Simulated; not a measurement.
# Zn2Al4O8, a composed functional: a self-consistent calculation at fixed positions

Program: an electronic-structure code (development build), plane waves with its own PAW datasets. The cell is strained, with displaced atoms. It was generated, and needn't be a real material.

## Input

Lengths are in Å, energies in eV and positions fractional. Keys for the starting density, mixing and convergence are left out.

```yaml
crystal:
  lattice:
    - [-0.009695, 4.090652, 4.131642]
    - [4.155759, -0.026296, 4.148242]
    - [4.149721, 4.101216, -0.020259]
  atoms:
    - { symbol: Zn, position: [0.135215, 0.118625, 0.128311] }
    - { symbol: Zn, position: [0.866917, 0.878555, 0.877774] }
    - { symbol: Al, position: [0.487757, 0.507003, 0.504217] }
    - { symbol: Al, position: [0.998946, 0.498579, 0.498404] }
    - { symbol: Al, position: [0.494974, 0.506494, 0.001533] }
    - { symbol: Al, position: [0.495275, 0.001007, 0.499602] }
    - { symbol: O, position: [0.265422, 0.264651, 0.264907] }
    - { symbol: O, position: [0.290246, 0.740842, 0.732226] }
    - { symbol: O, position: [0.259938, 0.265638, 0.704614] }
    - { symbol: O, position: [0.732346, 0.289459, 0.742438] }
    - { symbol: O, position: [0.712471, 0.268078, 0.256732] }
    - { symbol: O, position: [0.741442, 0.734889, 0.729881] }
    - { symbol: O, position: [0.259421, 0.698644, 0.265342] }
    - { symbol: O, position: [0.739621, 0.745247, 0.282463] }
kpoints:
  mp_grid: { grid: [4, 4, 4], shift: [0.5, 0.5, 0.5] }
magnetization:
  spin_polarized: false
scf:
  occupations: { method: fermi_dirac, width: 0.1473 }
  lower_state_search: "off"
hamiltonian:
  pseudopotentials: { kind: paw }
  xc: { exchange: { slater: 0.82, rpw86: 0.18 }, correlation: lyp }
basis:
  ecutwfc: 420
```

## Result

- Free energy: -12952.3970 eV per cell, -925.1712 eV per atom (its zero depends on the PAW datasets)
- Energy extrapolated to zero smearing: -12952.3970 eV per cell
- Valence electrons: 84
- k-points at the start of the run: 32
- Spin: not polarised

Electrons near each atom are the smooth valence density's integral over a sphere (radii in Å: Zn 1.40, Al 1.40, O 0.95). The spheres may overlap, only waves up to 11 Å⁻¹ are summed, and the values aren't ionic charges.

| Atom | Electrons |
|---|---|
| Zn 1 | 11.63 |
| Zn 2 | 11.77 |
| Al 3 | 3.28 |
| Al 4 | 3.50 |
| Al 5 | 3.42 |
| Al 6 | 3.39 |
| O 7 | 5.78 |
| O 8 | 5.77 |
| O 9 | 5.77 |
| O 10 | 5.75 |
| O 11 | 5.73 |
| O 12 | 5.76 |
| O 13 | 5.80 |
| O 14 | 5.75 |

Long-wave Fourier components of the smooth valence density, as the integral over the cell of the density times exp(-iG·r), in electrons:

| h k l | d, Å | Re | Im |
|---|---|---|---|
| 0 1 0 | 4.798 | 6.14 | 0.13 |
| 0 0 1 | 4.789 | 5.93 | -0.41 |
| 1 0 0 | 4.772 | 5.51 | -0.20 |
| 1 1 1 | 4.757 | -5.25 | 0.32 |
| 0 1 1 | 4.158 | 0.50 | -0.06 |
| 1 1 0 | 4.150 | -0.63 | 0.81 |
| 1 0 1 | 4.109 | -1.14 | 0.83 |
| 1 0 -1 | 2.938 | 17.4 | 1.07 |
| 1 2 1 | 2.936 | -18.0 | 1.26 |
| 0 1 -1 | 2.933 | 17.6 | -0.10 |
| 1 -1 0 | 2.928 | 17.6 | -0.15 |
| 1 1 2 | 2.917 | -17.8 | 0.63 |
| 2 1 1 | 2.907 | -17.4 | -0.55 |
| 0 2 1 | 2.508 | -8.96 | -0.21 |

This state isn't known to be the ground state.
